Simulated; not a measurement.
# Ba2F2Fe2Bi2, a composed functional: a self-consistent calculation at fixed positions

Program: an electronic-structure code (development build), plane waves with its own PAW datasets. The cell is a known structure type with other elements put in, at an estimated volume. It was generated, and needn't be a real material.

## Input

Lengths are in Å, energies in eV and positions fractional. Keys for the starting density, mixing and convergence are left out.

```yaml
crystal:
  lattice:
    - [4.4910836, 0.0, 0.0]
    - [0.0, 4.4910836, 0.0]
    - [0.0, 0.0, 9.89509647]
  atoms:
    - { symbol: Ba, position: [0.75, 0.75, 0.35079] }
    - { symbol: Ba, position: [0.25, 0.25, 0.64921] }
    - { symbol: F, position: [0.25, 0.75, 0.5] }
    - { symbol: F, position: [0.75, 0.25, 0.5] }
    - { symbol: Fe, position: [0.25, 0.75, 0.0] }
    - { symbol: Fe, position: [0.75, 0.25, 0.0] }
    - { symbol: Bi, position: [0.25, 0.25, 0.16604] }
    - { symbol: Bi, position: [0.75, 0.75, 0.83396] }
kpoints:
  mp_grid: { grid: [3, 3, 1], shift: [0, 0, 0] }
magnetization:
  spin_polarized: false
scf:
  occupations: { method: fermi_dirac }
hamiltonian:
  pseudopotentials: { kind: paw }
  xc: { preset: r2scan0, exx: 0.332 }
basis:
  ecutwfc: 500
```

## Result

The hybrid ran on the mesh above. Its free energy and density were then corrected to a 4×4×2 mesh, by adding the change that an r2SCAN run showed between the two meshes.

- Free energy: -47330.8948 eV per cell, -5916.3619 eV per atom (its zero depends on the PAW datasets)
- Valence electrons: 96
- k-points at the start of the run: 3
- Spin: not polarised

Electrons near each atom are the smooth valence density's integral over a sphere (radii in Å: Ba 1.40, F 0.96, Fe 1.40, Bi 1.40). The spheres may overlap, only waves up to 11 Å⁻¹ are summed, and the values aren't ionic charges.

| Atom | Electrons |
|---|---|
| Ba 1 | 7.31 |
| Ba 2 | 7.31 |
| F 3 | 6.76 |
| F 4 | 6.76 |
| Fe 5 | 15.20 |
| Fe 6 | 15.20 |
| Bi 7 | 13.07 |
| Bi 8 | 13.07 |

Long-wave Fourier components of the smooth valence density, as its integral over the cell times exp(-iG·r), in electrons:

| h k l | d, Å | Re | Im |
|---|---|---|---|
| 0 0 1 | 9.895 | 20.8 | 0.00 |
| 0 0 2 | 4.947 | 25.6 | 0.00 |
| 0 1 1 | 4.090 | -9.61 | 0.00 |
| 0 1 -1 | 4.090 | 9.61 | 0.00 |
| 1 0 1 | 4.090 | -9.61 | 0.00 |
| 1 0 -1 | 4.090 | 9.61 | 0.00 |
| 0 1 2 | 3.325 | -23.0 | 0.00 |
| 0 1 -2 | 3.325 | 23.0 | 0.00 |
| 1 0 2 | 3.325 | -23.0 | 0.00 |
| 1 0 -2 | 3.325 | 23.0 | 0.00 |
| 0 0 3 | 3.298 | 2.58 | 0.00 |
| 1 1 0 | 3.176 | 10.4 | 0.00 |
| 1 -1 0 | 3.176 | -10.4 | 0.00 |
| 1 1 1 | 3.024 | 7.71 | 0.00 |

This state isn't known to be the ground state.
